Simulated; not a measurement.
# La2Se2O2Pt2S, a composed functional: a self-consistent calculation at fixed positions

Program: an electronic-structure code (development build), plane waves with its own PAW datasets. The cell is a crystal's, with a point defect. It was generated, and needn't be a real material.

## Input

Lengths are in Å, energies in eV and positions fractional. Keys for the starting density, mixing and convergence are left out.

```yaml
crystal:
  lattice:
    - [4.13071, -0.060985, -0.015844]
    - [-0.060985, 4.307357, -0.027061]
    - [-0.035306, -0.060304, 9.416685]
  atoms:
    - { symbol: La, position: [0.316483, 0.297336, 0.143527] }
    - { symbol: La, position: [0.77581, 0.711433, 0.877451] }
    - { symbol: Se, position: [0.220029, 0.26961, 0.690964] }
    - { symbol: Se, position: [0.759554, 0.771121, 0.311584] }
    - { symbol: O, position: [0.745504, 0.190969, 0.02564] }
    - { symbol: O, position: [0.252598, 0.729581, 0.964897] }
    - { symbol: Pt, position: [0.793001, 0.208061, 0.497796] }
    - { symbol: Pt, position: [0.194321, 0.763574, 0.506762] }
    - { symbol: S, position: [0.589611, 0.887137, 0.62256] }
kpoints:
  mp_grid: { grid: [4, 4, 2], shift: [0.0, 0.0, 0.0] }
magnetization:
  spin_polarized: false
scf:
  occupations: { method: cold, width: 0.0864 }
  lower_state_search: "off"
hamiltonian:
  pseudopotentials: { kind: paw }
  xc: { exchange: r2scan, correlation: pbe }
total_charge: 2
basis:
  ecutwfc: 500
```

## Result

- Free energy: -50628.3083 eV per cell, -5625.3676 eV per atom (its zero depends on the PAW datasets)
- Energy extrapolated to zero smearing: -50628.3082 eV per cell
- Valence electrons: 106
- k-points at the start of the run: 20
- Spin: not polarised

Electrons near each atom are the smooth valence density's integral over a sphere (radii in Å: La 1.40, Se 1.40, O 0.95, Pt 1.40, S 1.32). The spheres may overlap, only waves up to 11 Å⁻¹ are summed, and the values aren't ionic charges.

| Atom | Electrons |
|---|---|
| La 1 | 8.11 |
| La 2 | 8.30 |
| Se 3 | 14.98 |
| Se 4 | 14.99 |
| O 5 | 5.67 |
| O 6 | 5.71 |
| Pt 7 | 17.30 |
| Pt 8 | 17.28 |
| S 9 | 6.46 |

Long-wave Fourier components of the smooth valence density, as its integral over the cell times exp(-iG·r), in electrons:

| h k l | d, Å | Re | Im |
|---|---|---|---|
| 0 0 1 | 9.416 | -24.5 | 3.86 |
| 0 0 2 | 4.708 | 18.3 | -3.78 |
| 0 1 0 | 4.306 | 5.79 | 3.53 |
| 1 0 0 | 4.129 | 6.48 | 3.07 |
| 0 1 -1 | 3.935 | -17.9 | -0.26 |
| 0 1 1 | 3.897 | 3.05 | -2.60 |
| 1 0 -1 | 3.793 | -24.0 | -2.98 |
| 1 0 1 | 3.771 | 8.38 | 0.97 |
| 0 1 -2 | 3.198 | 29.6 | 2.47 |
| 0 1 2 | 3.157 | -18.6 | 0.90 |
| 0 0 3 | 3.139 | 0.74 | 4.72 |
| 1 0 -2 | 3.117 | 24.3 | -1.86 |
| 1 0 2 | 3.092 | -14.2 | 4.86 |
| 1 -1 0 | 3.024 | 0.12 | 7.78 |

This state isn't known to be the ground state.
